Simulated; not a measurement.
# Hf2C2, PBE: a self-consistent calculation at fixed positions

Program: an electronic-structure code (development build), plane waves with its own PAW datasets. The cell is strained, with displaced atoms. It was generated, and needn't be a real material.

## Input

Lengths are in Å, energies in eV and positions fractional. Keys for the starting density, mixing and convergence are left out.

```yaml
crystal:
  lattice:
    - [-2.138399, 4.495166, 2.24589]
    - [2.189936, 0.013263, 2.270901]
    - [2.184802, 2.261587, 0.018396]
  atoms:
    - { symbol: Hf, position: [0.005792, 0.000837, 0.00066] }
    - { symbol: Hf, position: [0.495948, 0.524841, 0.999093] }
    - { symbol: C, position: [0.257285, 0.745891, 0.485425] }
    - { symbol: C, position: [0.758729, 0.258235, 0.464896] }
kpoints:
  mp_grid: { grid: [4, 7, 7], shift: [0.5, 0.0, 0.5] }
magnetization:
  spin_polarized: false
scf:
  occupations: { method: fermi_dirac }
  lower_state_search: "off"
hamiltonian:
  pseudopotentials: { kind: paw }
  xc: pbe
basis:
  ecutwfc: 420
```

## Result

- Free energy: -31947.2984 eV per cell, -7986.8246 eV per atom (its zero depends on the PAW datasets)
- Energy extrapolated to zero smearing: -31947.2895 eV per cell
- Valence electrons: 60
- k-points at the start of the run: 98
- Spin: not polarised

Electrons near each atom are the smooth valence density's integral over a sphere (radii in Å: Hf 1.40, C 1.06). The spheres may overlap, only waves up to 11 Å⁻¹ are summed, and the values aren't ionic charges.

| Atom | Electrons |
|---|---|
| Hf 1 | 24.70 |
| Hf 2 | 24.71 |
| C 3 | 4.16 |
| C 4 | 4.08 |

Long-wave Fourier components of the smooth valence density, as its integral over the cell times exp(-iG·r), in electrons:

| h k l | d, Å | Re | Im |
|---|---|---|---|
| 1 0 0 | 5.105 | 0.02 | -1.38 |
| 0 1 0 | 2.717 | 0.02 | 2.47 |
| 1 0 1 | 2.708 | 0.26 | -1.13 |
| 0 1 1 | 2.656 | 0.07 | 2.22 |
| 1 1 1 | 2.593 | 27.1 | -3.07 |
| 1 -1 0 | 2.572 | 26.8 | 2.49 |
| 0 0 1 | 2.564 | 27.1 | -0.62 |
| 2 0 0 | 2.553 | 26.9 | 0.08 |
| 1 1 0 | 2.255 | 30.9 | -2.59 |
| 2 0 1 | 2.251 | 30.9 | -0.09 |
| 1 -1 -1 | 2.174 | 29.4 | 1.32 |
| 2 1 1 | 2.074 | 0.06 | 0.24 |
| 2 -1 0 | 2.026 | 0.32 | -3.36 |
| 1 0 -1 | 2.022 | -0.17 | -0.58 |

This state isn't known to be the ground state.
